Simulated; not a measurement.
# NaLi5Sn4, PBEsol: a self-consistent calculation at fixed positions

Program: an electronic-structure code (development build), plane waves with its own PAW datasets. The cell is a slab in vacuum. It was generated, and needn't be a real material.

## Input

Lengths are in Å, energies in eV and positions fractional. Keys for the starting density, mixing and convergence are left out.

```yaml
crystal:
  lattice:
    - [4.801854, 0.0, 0.0]
    - [2.666674, 10.803699, 0.0]
    - [0.0, 0.0, 20.56197585]
  atoms:
    - { symbol: Na, position: [0.445098, 0.48061, 0.4133844] }
    - { symbol: Li, position: [0.299913, 0.76412, 0.45340812] }
    - { symbol: Li, position: [0.773347, 0.798715, 0.51575035] }
    - { symbol: Sn, position: [0.105671, 0.282214, 0.4776224] }
    - { symbol: Sn, position: [0.170719, 0.033881, 0.45258001] }
    - { symbol: Li, position: [0.93438, 0.553702, 0.48900097] }
    - { symbol: Sn, position: [0.407973, 0.624736, 0.57101954] }
    - { symbol: Li, position: [0.549306, 0.13658, 0.53077292] }
    - { symbol: Sn, position: [0.250446, 0.897206, 0.5866156] }
    - { symbol: Li, position: [0.462817, 0.409967, 0.54741127] }
kpoints:
  mp_grid: { grid: [4, 2, 1], shift: [0.5, 0.0, 0.0] }
magnetization:
  spin_polarized: false
scf:
  occupations: { method: fermi_dirac }
  lower_state_search: "off"
hamiltonian:
  pseudopotentials: { kind: paw }
  xc: pbesol
efield:
  axis: 3
  dipole_correction: true
basis:
  ecutwfc: 420
```

## Result

- Free energy: -26288.0104 eV per cell, -2628.8010 eV per atom (its zero depends on the PAW datasets)
- Energy extrapolated to zero smearing: -26287.9213 eV per cell
- Valence electrons: 80
- k-points at the start of the run: 4
- Spin: not polarised

Electrons near each atom are the smooth valence density's integral over a sphere (radii in Å: Na 1.40, Li 1.40, Sn 1.40). The spheres may overlap, only waves up to 11 Å⁻¹ are summed, and the values aren't ionic charges.

| Atom | Electrons |
|---|---|
| Na 1 | 8.23 |
| Li 2 | 2.54 |
| Li 3 | 2.53 |
| Sn 4 | 12.25 |
| Sn 5 | 12.17 |
| Li 6 | 2.57 |
| Sn 7 | 12.23 |
| Li 8 | 2.53 |
| Sn 9 | 12.12 |
| Li 10 | 2.70 |

Long-wave Fourier components of the smooth valence density, as the integral over the cell of the density times exp(-iG·r), in electrons:

| h k l | d, Å | Re | Im |
|---|---|---|---|
| 0 0 1 | 20.562 | -73.2 | 3.23 |
| 0 1 0 | 10.804 | 0.93 | 3.29 |
| 0 0 2 | 10.281 | 55.0 | -4.54 |
| 0 1 1 | 9.564 | -10.9 | 0.61 |
| 0 1 -1 | 9.564 | 9.00 | -3.69 |
| 0 1 2 | 7.448 | 18.1 | -5.68 |
| 0 1 -2 | 7.448 | -16.0 | -0.23 |
| 0 0 3 | 6.854 | -31.4 | 3.05 |
| 0 1 3 | 5.788 | -21.1 | 9.30 |
| 0 1 -3 | 5.788 | 18.2 | 7.44 |
| 0 2 0 | 5.402 | 8.98 | 1.28 |
| 0 2 1 | 5.225 | -7.87 | -3.85 |
| 0 2 -1 | 5.225 | -6.29 | 2.58 |
| 0 0 4 | 5.141 | 8.80 | 0.77 |

This state isn't known to be the ground state.
